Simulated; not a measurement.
# Lu2O6B2, PBE: a self-consistent calculation at fixed positions

Program: an electronic-structure code (development build), plane waves with its own PAW datasets. The cell matches entry 2300379 of the Crystallography Open Database, at 0.984 times its volume per atom.

## Input

Lengths are in Å, energies in eV and positions fractional. Keys for the starting density, mixing and convergence are left out.

```yaml
crystal:
  lattice:
    - [2.444247, 4.233555, 0.0]
    - [-2.444247, 4.233555, 0.0]
    - [-2.444247, 1.411182, 5.374528]
  atoms:
    - { symbol: Lu, position: [0.0, 0.0, 0.0] }
    - { symbol: Lu, position: [0.5, 0.0, 0.5] }
    - { symbol: O, position: [0.9713, 0.7787, 0.75] }
    - { symbol: O, position: [0.25, 0.2213, 0.75] }
    - { symbol: O, position: [0.5287, 0.5, 0.75] }
    - { symbol: O, position: [0.0287, 0.2213, 0.25] }
    - { symbol: O, position: [0.75, 0.7787, 0.25] }
    - { symbol: O, position: [0.4713, 0.5, 0.25] }
    - { symbol: B, position: [0.25, 0.5, 0.75] }
    - { symbol: B, position: [0.75, 0.5, 0.25] }
kpoints:
  mp_grid: { grid: [5, 5, 4], shift: [0.0, 0.0, 0.0] }
magnetization:
  spin_polarized: false
scf:
  occupations: { method: fermi_dirac, width: 0.0108 }
  lower_state_search: "off"
hamiltonian:
  pseudopotentials: { kind: paw }
  xc: pbe
basis:
  ecutwfc: 420
```

## Result

- Free energy: -33196.8771 eV per cell, -3319.6877 eV per atom (its zero depends on the PAW datasets)
- Energy extrapolated to zero smearing: -33196.8771 eV per cell
- Valence electrons: 92
- k-points at the start of the run: 33
- Spin: not polarised

Electrons near each atom are the smooth valence density's integral over a sphere (radii in Å: Lu 1.40, O 0.95, B 1.15). The spheres may overlap, only waves up to 11 Å⁻¹ are summed, and the values aren't ionic charges.

| Atom | Electrons |
|---|---|
| Lu 1 | 23.04 |
| Lu 2 | 23.04 |
| O 3 | 5.94 |
| O 4 | 5.94 |
| O 5 | 5.94 |
| O 6 | 5.94 |
| O 7 | 5.94 |
| O 8 | 5.94 |
| B 9 | 5.53 |
| B 10 | 5.53 |

Long-wave Fourier components of the smooth valence density, as its integral over the cell times exp(-iG·r), in electrons:

| h k l | d, Å | Re | Im |
|---|---|---|---|
| 0 1 0 | 3.748 | 28.7 | 0.00 |
| 1 0 -1 | 3.748 | 28.7 | 0.00 |
| 1 1 1 | 3.748 | 28.7 | 0.00 |
| 1 0 1 | 2.919 | 41.8 | 0.00 |
| 1 1 -1 | 2.919 | 41.8 | 0.00 |
| 0 1 2 | 2.919 | 41.8 | 0.00 |
| 0 0 2 | 2.687 | 4.80 | 0.00 |
| 1 2 1 | 2.444 | 21.6 | 0.00 |
| 1 -1 -1 | 2.444 | 21.6 | 0.00 |
| 2 1 0 | 2.444 | 21.6 | 0.00 |
| 1 2 0 | 2.225 | -16.4 | 0.00 |
| 1 -1 0 | 2.225 | 16.4 | 0.00 |
| 1 -1 -2 | 2.225 | -16.4 | 0.00 |
| 2 1 1 | 2.225 | -16.4 | 0.00 |

This state isn't known to be the ground state.
